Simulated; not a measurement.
# Ge2Lu2Au2, HSE06: a self-consistent calculation at fixed positions

Program: an electronic-structure code (development build), plane waves with its own PAW datasets. The cell is strained, with displaced atoms. It was generated, and needn't be a real material.

## Input

Lengths are in Å, energies in eV and positions fractional. Keys for the starting density, mixing and convergence are left out.

```yaml
crystal:
  lattice:
    - [4.356794, -0.023635, -0.011738]
    - [-2.198866, 3.745329, -0.022629]
    - [-0.019075, -0.053476, 7.046882]
  atoms:
    - { symbol: Ge, position: [0.330273, 0.656446, 0.301162] }
    - { symbol: Ge, position: [0.674956, 0.310839, 0.782724] }
    - { symbol: Lu, position: [0.013858, 0.010457, 0.99631] }
    - { symbol: Lu, position: [0.984741, 0.97499, 0.496445] }
    - { symbol: Au, position: [0.335333, 0.666704, 0.700495] }
    - { symbol: Au, position: [0.658422, 0.319518, 0.19748] }
kpoints:
  mp_grid: { grid: [3, 3, 2], shift: [0, 0, 0] }
magnetization:
  spin_polarized: false
scf:
  occupations: { method: fermi_dirac }
hamiltonian:
  pseudopotentials: { kind: paw }
  xc: hse06
basis:
  ecutwfc: 420
```

## Result

The hybrid ran on the mesh above. Its free energy and density were then corrected to a 5×5×3 mesh, by adding the change that a PBE run showed between the two meshes.

- Free energy: -64365.2101 eV per cell, -10727.5350 eV per atom (its zero depends on the PAW datasets)
- Valence electrons: 116
- k-points at the start of the run: 10
- Spin: not polarised

Electrons near each atom are the smooth valence density's integral over a sphere (radii in Å: Ge 1.40, Lu 1.40, Au 1.40). The spheres may overlap, only waves up to 11 Å⁻¹ are summed, and the values aren't ionic charges.

| Atom | Electrons |
|---|---|
| Ge 1 | 13.20 |
| Ge 2 | 13.23 |
| Lu 3 | 22.88 |
| Lu 4 | 22.92 |
| Au 5 | 18.16 |
| Au 6 | 18.12 |

Long-wave Fourier components of the smooth valence density, as the integral over the cell of the density times exp(-iG·r), in electrons:

| h k l | d, Å | Re | Im |
|---|---|---|---|
| 0 0 1 | 7.046 | -1.13 | 0.50 |
| 1 -1 0 | 3.781 | 12.2 | 0.20 |
| 1 0 0 | 3.745 | 13.5 | 0.06 |
| 0 1 0 | 3.733 | 15.3 | 0.15 |
| 0 0 2 | 3.523 | -2.03 | -3.62 |
| 1 -1 1 | 3.336 | -4.82 | -12.3 |
| 1 -1 -1 | 3.328 | 4.50 | -9.04 |
| 1 0 -1 | 3.324 | -2.81 | 7.71 |
| 0 1 -1 | 3.320 | 5.34 | -16.5 |
| 1 0 1 | 3.290 | 3.47 | 8.70 |
| 0 1 1 | 3.278 | -2.48 | -15.0 |
| 1 0 -2 | 2.582 | 44.9 | -4.08 |
| 0 1 -2 | 2.582 | 47.0 | 0.51 |
| 1 -1 2 | 2.581 | 45.7 | 0.91 |

This state isn't known to be the ground state.
